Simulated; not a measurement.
# Ni3Cr3Sb3, PBE0: a self-consistent calculation at fixed positions

Program: an electronic-structure code (development build), plane waves with its own PAW datasets. The cell is a known structure type with other elements put in, at an estimated volume. It was generated, and needn't be a real material.

## Input

Lengths are in Å, energies in eV and positions fractional. Keys for the starting density, mixing and convergence are left out.

```yaml
crystal:
  lattice:
    - [6.451553, 0.0, 0.0]
    - [-3.225777, 5.587212, 0.0]
    - [0.0, 0.0, 3.863319]
  atoms:
    - { symbol: Ni, position: [0.2515, 0.0, 0.0] }
    - { symbol: Ni, position: [0.7485, 0.7485, 0.0] }
    - { symbol: Ni, position: [0.0, 0.2515, 0.0] }
    - { symbol: Cr, position: [0.5729, 0.0, 0.5] }
    - { symbol: Cr, position: [0.4271, 0.4271, 0.5] }
    - { symbol: Cr, position: [0.0, 0.5729, 0.5] }
    - { symbol: Sb, position: [0.0, 0.0, 0.5] }
    - { symbol: Sb, position: [0.3333, 0.6667, 0.0] }
    - { symbol: Sb, position: [0.6667, 0.3333, 0.0] }
kpoints:
  mp_grid: { grid: [2, 2, 3], shift: [0, 0, 0] }
magnetization:
  spin_polarized: false
scf:
  occupations: { method: fermi_dirac }
hamiltonian:
  pseudopotentials: { kind: paw }
  xc: pbe0
basis:
  ecutwfc: 420
```

## Result

The hybrid ran on the mesh above. Its free energy and density were then corrected to a 3×3×5 mesh, by adding the change that a PBE run showed between the two meshes.

- Free energy: -47102.0838 eV per cell, -5233.5649 eV per atom (its zero depends on the PAW datasets)
- Valence electrons: 141
- k-points at the start of the run: 6
- Spin: not polarised

Electrons near each atom are the smooth valence density's integral over a sphere (radii in Å: Ni 1.38, Cr 1.40, Sb 1.40). The spheres may overlap, only waves up to 11 Å⁻¹ are summed, and the values aren't ionic charges.

| Atom | Electrons |
|---|---|
| Ni 1 | 17.97 |
| Ni 2 | 17.97 |
| Ni 3 | 17.97 |
| Cr 4 | 13.21 |
| Cr 5 | 13.21 |
| Cr 6 | 13.21 |
| Sb 7 | 13.45 |
| Sb 8 | 13.46 |
| Sb 9 | 13.46 |

Long-wave Fourier components of the smooth valence density, as its integral over the cell times exp(-iG·r), in electrons:

| h k l | d, Å | Re | Im |
|---|---|---|---|
| 1 0 0 | 5.587 | 6.45 | 0.00 |
| 0 1 0 | 5.587 | 6.45 | 0.00 |
| 1 -1 0 | 5.587 | 6.43 | 0.00 |
| 0 0 1 | 3.863 | 23.6 | 0.00 |
| 1 1 0 | 3.226 | 2.02 | -12.2 |
| 2 -1 0 | 3.226 | 2.03 | 12.2 |
| 1 -2 0 | 3.226 | 2.03 | -12.2 |
| 0 1 1 | 3.178 | 2.93 | 0.00 |
| 0 1 -1 | 3.178 | 2.93 | 0.00 |
| 1 0 1 | 3.178 | 2.93 | 0.00 |
| 1 0 -1 | 3.178 | 2.93 | 0.00 |
| 1 -1 1 | 3.178 | 2.93 | 0.00 |
| 1 -1 -1 | 3.178 | 2.93 | 0.00 |
| 2 0 0 | 2.794 | 6.49 | 0.00 |

This state isn't known to be the ground state.
